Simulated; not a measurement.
# Fe2Ti2O6, r2SCAN: a self-consistent calculation at fixed positions

Program: an electronic-structure code (development build), plane waves with its own PAW datasets. The cell matches entry 9000908 of the Crystallography Open Database, at 1.048 times its volume per atom.

## Input

Lengths are in Å, energies in eV and positions fractional. Keys for the starting density, mixing and convergence are left out.

```yaml
crystal:
  lattice:
    - [2.59903434, 1.50055615, 4.7925072]
    - [-2.59903434, 1.50055615, 4.7925072]
    - [0.0, -3.00110214, 4.7925072]
  atoms:
    - { symbol: Fe, position: [0.3565, 0.3565, 0.3565] }
    - { symbol: Fe, position: [0.6435, 0.6435, 0.6435] }
    - { symbol: Ti, position: [0.14696, 0.14696, 0.14696] }
    - { symbol: Ti, position: [0.85304, 0.85304, 0.85304] }
    - { symbol: O, position: [0.56343, 0.95053, 0.22041] }
    - { symbol: O, position: [0.22041, 0.56343, 0.95053] }
    - { symbol: O, position: [0.95053, 0.22041, 0.56343] }
    - { symbol: O, position: [0.43657, 0.04947, 0.77959] }
    - { symbol: O, position: [0.77959, 0.43657, 0.04947] }
    - { symbol: O, position: [0.04947, 0.77959, 0.43657] }
kpoints:
  mp_grid: { grid: [4, 4, 4], shift: [0.5, 0.5, 0.5] }
magnetization:
  spin_polarized: false
scf:
  occupations: { method: fermi_dirac, width: 0.0218 }
  lower_state_search: "off"
hamiltonian:
  pseudopotentials: { kind: paw }
  xc: r2scan
basis:
  ecutwfc: 500
```

## Result

- Free energy: -17397.4057 eV per cell, -1739.7406 eV per atom (its zero depends on the PAW datasets)
- Energy extrapolated to zero smearing: -17397.4057 eV per cell
- Valence electrons: 92
- k-points at the start of the run: 12
- Spin: not polarised

Electrons near each atom are the smooth valence density's integral over a sphere (radii in Å: Fe 1.40, Ti 1.40, O 0.95). The spheres may overlap, only waves up to 11 Å⁻¹ are summed, and the values aren't ionic charges.

| Atom | Electrons |
|---|---|
| Fe 1 | 15.30 |
| Fe 2 | 15.30 |
| Ti 3 | 11.66 |
| Ti 4 | 11.66 |
| O 5 | 5.71 |
| O 6 | 5.71 |
| O 7 | 5.71 |
| O 8 | 5.71 |
| O 9 | 5.71 |
| O 10 | 5.71 |

Long-wave Fourier components of the smooth valence density, as its integral over the cell times exp(-iG·r), in electrons:

| h k l | d, Å | Re | Im |
|---|---|---|---|
| 1 1 1 | 4.793 | 4.14 | 0.00 |
| 0 0 1 | 4.296 | -3.41 | 0.00 |
| 0 1 0 | 4.296 | -3.41 | 0.00 |
| 1 0 0 | 4.296 | -3.41 | 0.00 |
| 0 1 1 | 3.815 | -13.4 | 0.00 |
| 1 0 1 | 3.815 | -13.4 | 0.00 |
| 1 1 0 | 3.815 | -13.4 | 0.00 |
| 1 1 2 | 2.809 | -28.7 | 0.00 |
| 1 2 1 | 2.809 | -28.7 | 0.00 |
| 2 1 1 | 2.809 | -28.7 | 0.00 |
| 0 1 -1 | 2.599 | 21.9 | 0.00 |
| 1 0 -1 | 2.599 | 21.9 | 0.00 |
| 1 -1 0 | 2.599 | 21.9 | 0.00 |
| 1 2 2 | 2.423 | 1.72 | 0.00 |

This state isn't known to be the ground state.
